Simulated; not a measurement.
# Ca2S2F8, PBE: a self-consistent calculation at fixed positions

Program: an electronic-structure code (development build), plane waves with its own PAW datasets. The cell is a slab in vacuum. It was generated, and needn't be a real material.

## Input

Lengths are in Å, energies in eV and positions fractional. Keys for the starting density, mixing and convergence are left out.

```yaml
crystal:
  lattice:
    - [7.130397, 0.0, 0.0]
    - [3.499267, -7.71057, 0.0]
    - [0.0, 0.0, 19.17013788]
  atoms:
    - { symbol: Ca, position: [0.219968, 0.703018, 0.47431544] }
    - { symbol: Ca, position: [0.481514, 0.174028, 0.48213913] }
    - { symbol: S, position: [0.978451, 0.191256, 0.48795105] }
    - { symbol: S, position: [0.713074, 0.707526, 0.47102656] }
    - { symbol: F, position: [0.127698, 0.229362, 0.44339796] }
    - { symbol: F, position: [0.782489, 0.230881, 0.44990907] }
    - { symbol: F, position: [0.900969, 0.660799, 0.51286373] }
    - { symbol: F, position: [0.567673, 0.650481, 0.51520169] }
    - { symbol: F, position: [0.926626, 0.268545, 0.55418395] }
    - { symbol: F, position: [0.064716, 0.997187, 0.50598884] }
    - { symbol: F, position: [0.33326, 0.449325, 0.55660204] }
    - { symbol: F, position: [0.629931, 0.889817, 0.45189389] }
kpoints:
  mp_grid: { grid: [3, 3, 1], shift: [0.0, 0.0, 0.0] }
magnetization:
  spin_polarized: false
scf:
  occupations: { method: fermi_dirac }
  lower_state_search: "off"
hamiltonian:
  pseudopotentials: { kind: paw }
  xc: pbe
efield:
  axis: 3
  dipole_correction: true
  amplitude: -0.206
basis:
  ecutwfc: 420
```

## Result

- Free energy: -11885.8743 eV per cell, -990.4895 eV per atom (its zero depends on the PAW datasets)
- Energy extrapolated to zero smearing: -11885.7497 eV per cell
- Valence electrons: 88
- k-points at the start of the run: 5
- Spin: not polarised

Electrons near each atom are the smooth valence density's integral over a sphere (radii in Å: Ca 1.40, S 1.32, F 0.96). The spheres may overlap, only waves up to 11 Å⁻¹ are summed, and the values aren't ionic charges.

| Atom | Electrons |
|---|---|
| Ca 1 | 8.33 |
| Ca 2 | 8.38 |
| S 3 | 10.82 |
| S 4 | 9.09 |
| F 5 | 6.92 |
| F 6 | 6.92 |
| F 7 | 6.92 |
| F 8 | 6.85 |
| F 9 | 6.98 |
| F 10 | 6.90 |
| F 11 | 6.63 |
| F 12 | 6.97 |

Long-wave Fourier components of the smooth valence density, as its integral over the cell times exp(-iG·r), in electrons:

| h k l | d, Å | Re | Im |
|---|---|---|---|
| 0 0 1 | 19.170 | -84.5 | -4.48 |
| 0 0 2 | 9.585 | 74.7 | 8.18 |
| 0 1 0 | 7.711 | 0.42 | -5.69 |
| 0 1 1 | 7.154 | -0.69 | -0.09 |
| 0 1 -1 | 7.154 | -0.54 | 9.66 |
| 1 0 0 | 6.493 | 5.96 | 3.51 |
| 1 1 0 | 6.451 | 1.53 | -6.45 |
| 0 0 3 | 6.390 | -60.6 | -10.6 |
| 1 0 1 | 6.150 | -3.88 | -2.86 |
| 1 0 -1 | 6.150 | -7.55 | -4.12 |
| 1 1 1 | 6.114 | -2.37 | 8.51 |
| 1 1 -1 | 6.114 | -0.72 | 3.91 |
| 0 1 2 | 6.008 | 1.40 | 6.85 |
| 0 1 -2 | 6.008 | 0.85 | -11.3 |

This state isn't known to be the ground state.
